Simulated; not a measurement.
# Ni2Te4, r2SCAN with spin-orbit coupling: a self-consistent calculation at fixed positions

Program: an electronic-structure code (development build), plane waves with its own PAW datasets. The cell is a known structure type with other elements put in, then strained and with its atoms displaced. It was generated, and needn't be a real material.

## Input

Lengths are in Å, energies in eV and positions fractional. Keys for the starting density, mixing and convergence are left out.

```yaml
crystal:
  lattice:
    - [1.748407, 3.020305, -0.003588]
    - [-1.74182, 3.016503, -0.003054]
    - [-0.00212, -0.015217, 13.851808]
  atoms:
    - { symbol: Ni, position: [0.353758, 0.320351, 0.25012], spin: 2, spin_axis: [-0.00015, -0.0011, 1.0] }
    - { symbol: Ni, position: [0.676514, 0.648627, 0.748385], spin: 2, spin_axis: [-0.00015, -0.0011, 1.0] }
    - { symbol: Te, position: [0.329198, 0.354353, 0.62579] }
    - { symbol: Te, position: [0.685765, 0.652219, 0.11946] }
    - { symbol: Te, position: [0.318387, 0.339159, 0.88478] }
    - { symbol: Te, position: [0.678426, 0.660867, 0.375234] }
kpoints:
  mp_grid: { grid: [6, 6, 2], shift: [0.5, 0.0, 0.5] }
magnetization:
  noncollinear: true
  spin_orbit: true
scf:
  occupations: { method: gaussian, width: 0.048 }
hamiltonian:
  pseudopotentials: { kind: paw_fr }
  xc: r2scan
basis:
  ecutwfc: 500
```

## Result

- Free energy: -39620.9298 eV per cell, -6603.4883 eV per atom (its zero depends on the PAW datasets)
- Energy extrapolated to zero smearing: -39620.9275 eV per cell
- Valence electrons: 100
- k-points at the start of the run: 72
- Spin: spinor wavefunctions
- Total spin moment of the cell: about (0.0, 0.0, 0.0) μB

Electrons near each atom are the smooth valence density's integral over a sphere (radii in Å: Ni 1.38, Te 1.40). The spheres may overlap, only waves up to 11 Å⁻¹ are summed, and the values aren't ionic charges. The spin moments are the program's own, under a smooth weight round each atom that overlaps its neighbours', so an atom can show some of a neighbour's spin and they needn't add up to the total.

| Atom | Electrons | Spin moment (x, y, z), μB |
|---|---|---|
| Ni 1 | 17.54 | 0.00, 0.00, 0.00 |
| Ni 2 | 17.52 | 0.00, 0.00, 0.01 |
| Te 3 | 14.06 | 0.00, 0.00, 0.00 |
| Te 4 | 14.01 | 0.00, 0.00, 0.00 |
| Te 5 | 13.98 | 0.00, 0.00, 0.00 |
| Te 6 | 14.04 | 0.00, 0.00, 0.00 |

Long-wave Fourier components of the smooth valence density, as its integral over the cell times exp(-iG·r), in electrons:

| h k l | d, Å | Re | Im |
|---|---|---|---|
| 0 0 1 | 13.852 | 0.87 | -0.24 |
| 0 0 2 | 6.926 | -31.3 | -0.39 |
| 0 0 3 | 4.617 | 3.33 | 0.43 |
| 0 0 4 | 3.463 | -12.5 | 1.92 |
| 1 0 0 | 3.024 | -30.6 | 1.68 |
| 0 1 0 | 3.019 | -35.1 | -1.14 |
| 1 1 0 | 3.018 | -31.4 | 0.47 |
| 1 0 -1 | 2.956 | 0.39 | -2.19 |
| 1 0 1 | 2.954 | 0.59 | 1.44 |
| 1 1 -1 | 2.950 | -3.22 | -1.07 |
| 0 1 -1 | 2.950 | 2.01 | 1.59 |
| 0 1 1 | 2.949 | -2.08 | -3.25 |
| 1 1 1 | 2.948 | 0.94 | 0.56 |
| 1 0 -2 | 2.773 | 12.5 | -1.93 |

This state isn't known to be the ground state.
